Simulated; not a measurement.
# Rh3Sc, PBE: a self-consistent calculation at fixed positions

Program: an electronic-structure code (development build), plane waves with its own PAW datasets. The cell is strained, with displaced atoms. It was generated, and needn't be a real material.

## Input

Lengths are in Å, energies in eV and positions fractional. Keys for the starting density, mixing and convergence are left out.

```yaml
crystal:
  lattice:
    - [3.85556, 0.016879, -0.069474]
    - [0.016879, 3.87252, -0.021503]
    - [-0.069474, -0.021503, 3.935788]
  atoms:
    - { symbol: Rh, position: [0.98299, 0.500968, 0.502663] }
    - { symbol: Rh, position: [0.494853, 0.012454, 0.496884] }
    - { symbol: Rh, position: [0.482953, 0.499457, 0.014796] }
    - { symbol: Sc, position: [0.035323, 0.01114, 0.996326] }
kpoints:
  mp_grid: { grid: [5, 5, 5], shift: [0.5, 0.5, 0.0] }
magnetization:
  spin_polarized: false
scf:
  occupations: { method: fermi_dirac }
  lower_state_search: "off"
hamiltonian:
  pseudopotentials: { kind: paw }
  xc: pbe
basis:
  ecutwfc: 420
```

## Result

- Free energy: -21346.7230 eV per cell, -5336.6807 eV per atom (its zero depends on the PAW datasets)
- Energy extrapolated to zero smearing: -21346.6651 eV per cell
- Valence electrons: 62
- k-points at the start of the run: 63
- Spin: not polarised

Electrons near each atom are the smooth valence density's integral over a sphere (radii in Å: Rh 1.40, Sc 1.40). The spheres may overlap, only waves up to 11 Å⁻¹ are summed, and the values aren't ionic charges.

| Atom | Electrons |
|---|---|
| Rh 1 | 16.40 |
| Rh 2 | 16.41 |
| Rh 3 | 16.43 |
| Sc 4 | 10.01 |

Long-wave Fourier components of the smooth valence density, as the integral over the cell of the density times exp(-iG·r), in electrons:

| h k l | d, Å | Re | Im |
|---|---|---|---|
| 0 0 1 | 3.934 | -5.14 | -1.05 |
| 0 1 0 | 3.872 | -5.13 | -1.51 |
| 1 0 0 | 3.854 | -5.24 | -2.14 |
| 1 0 -1 | 2.803 | -4.00 | -4.60 |
| 0 1 -1 | 2.775 | -4.00 | -0.43 |
| 0 1 1 | 2.745 | -3.98 | 0.96 |
| 1 1 0 | 2.743 | -4.27 | -1.16 |
| 1 -1 0 | 2.720 | -3.98 | -2.06 |
| 1 0 1 | 2.705 | -4.06 | -1.67 |
| 1 1 -1 | 2.286 | 28.4 | 0.55 |
| 1 -1 -1 | 2.256 | 28.1 | 2.46 |
| 1 -1 1 | 2.219 | 27.6 | 1.23 |
| 1 1 1 | 2.216 | 27.5 | -0.64 |
| 0 0 2 | 1.967 | 23.3 | -0.99 |

This state isn't known to be the ground state.
